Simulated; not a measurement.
# Br8Cd2, a composed functional: a self-consistent calculation at fixed positions

Program: an electronic-structure code (development build), plane waves with its own PAW datasets. The cell is a known structure type with other elements put in, then strained and with its atoms displaced. It was generated, and needn't be a real material.

## Input

Lengths are in Å, energies in eV and positions fractional. Keys for the starting density, mixing and convergence are left out.

```yaml
crystal:
  lattice:
    - [-4.281562, 4.497183, 4.022045]
    - [4.319097, -4.38055, 3.934327]
    - [4.20051, 4.299497, -3.892703]
  atoms:
    - { symbol: Br, position: [0.36658, 0.805699, 0.566811] }
    - { symbol: Br, position: [0.811206, 0.758821, 0.444222] }
    - { symbol: Br, position: [0.748142, 0.807757, 0.948837] }
    - { symbol: Br, position: [0.80876, 0.371092, 0.059797] }
    - { symbol: Br, position: [0.636656, 0.192104, 0.441221] }
    - { symbol: Br, position: [0.198791, 0.631508, 0.939437] }
    - { symbol: Br, position: [0.254317, 0.201031, 0.06682] }
    - { symbol: Br, position: [0.193383, 0.25003, 0.558197] }
    - { symbol: Cd, position: [0.124174, 0.877641, 0.25228] }
    - { symbol: Cd, position: [0.879033, 0.130166, 0.744179] }
kpoints:
  mp_grid: { grid: [3, 3, 3], shift: [0.5, 0.5, 0.5] }
magnetization:
  spin_polarized: false
scf:
  occupations: { method: fermi_dirac }
  lower_state_search: "off"
hamiltonian:
  pseudopotentials: { kind: paw }
  xc:
    exchange: { pbe: { weight: 1.0, kappa: 1.184, mu: 0.2648 } }
    correlation: { pbe: { weight: 1.0, beta: 0.0403 } }
basis:
  ecutwfc: 420
```

## Result

- Free energy: -39191.7958 eV per cell, -3919.1796 eV per atom (its zero depends on the PAW datasets)
- Energy extrapolated to zero smearing: -39191.5290 eV per cell
- Valence electrons: 96
- k-points at the start of the run: 14
- Spin: not polarised

Electrons near each atom are the smooth valence density's integral over a sphere (radii in Å: Br 1.40, Cd 1.40). The spheres may overlap, only waves up to 11 Å⁻¹ are summed, and the values aren't ionic charges.

| Atom | Electrons |
|---|---|
| Br 1 | 5.91 |
| Br 2 | 5.97 |
| Br 3 | 5.93 |
| Br 4 | 5.94 |
| Br 5 | 5.94 |
| Br 6 | 5.94 |
| Br 7 | 5.93 |
| Br 8 | 5.97 |
| Cd 9 | 18.58 |
| Cd 10 | 18.60 |

Long-wave Fourier components of the smooth valence density, as its integral over the cell times exp(-iG·r), in electrons:

| h k l | d, Å | Re | Im |
|---|---|---|---|
| 1 -1 0 | 6.177 | 0.58 | 0.70 |
| 0 0 1 | 6.061 | -0.89 | -0.16 |
| 1 0 0 | 5.987 | 25.6 | -0.32 |
| 0 1 0 | 5.843 | 24.9 | -0.63 |
| 0 1 -1 | 5.814 | -26.2 | 1.21 |
| 1 0 -1 | 5.785 | 23.4 | -0.24 |
| 1 -1 1 | 4.396 | -36.9 | -1.25 |
| 1 -1 -1 | 4.259 | 36.4 | 0.76 |
| 1 1 -1 | 3.977 | -2.12 | -0.60 |
| 2 -1 0 | 3.559 | -11.4 | -0.32 |
| 1 0 1 | 3.528 | -12.6 | -0.21 |
| 1 -2 1 | 3.498 | -12.0 | -0.93 |
| 2 -1 -1 | 3.479 | 13.9 | -0.30 |
| 1 -2 0 | 3.469 | -11.8 | -0.74 |

This state isn't known to be the ground state.
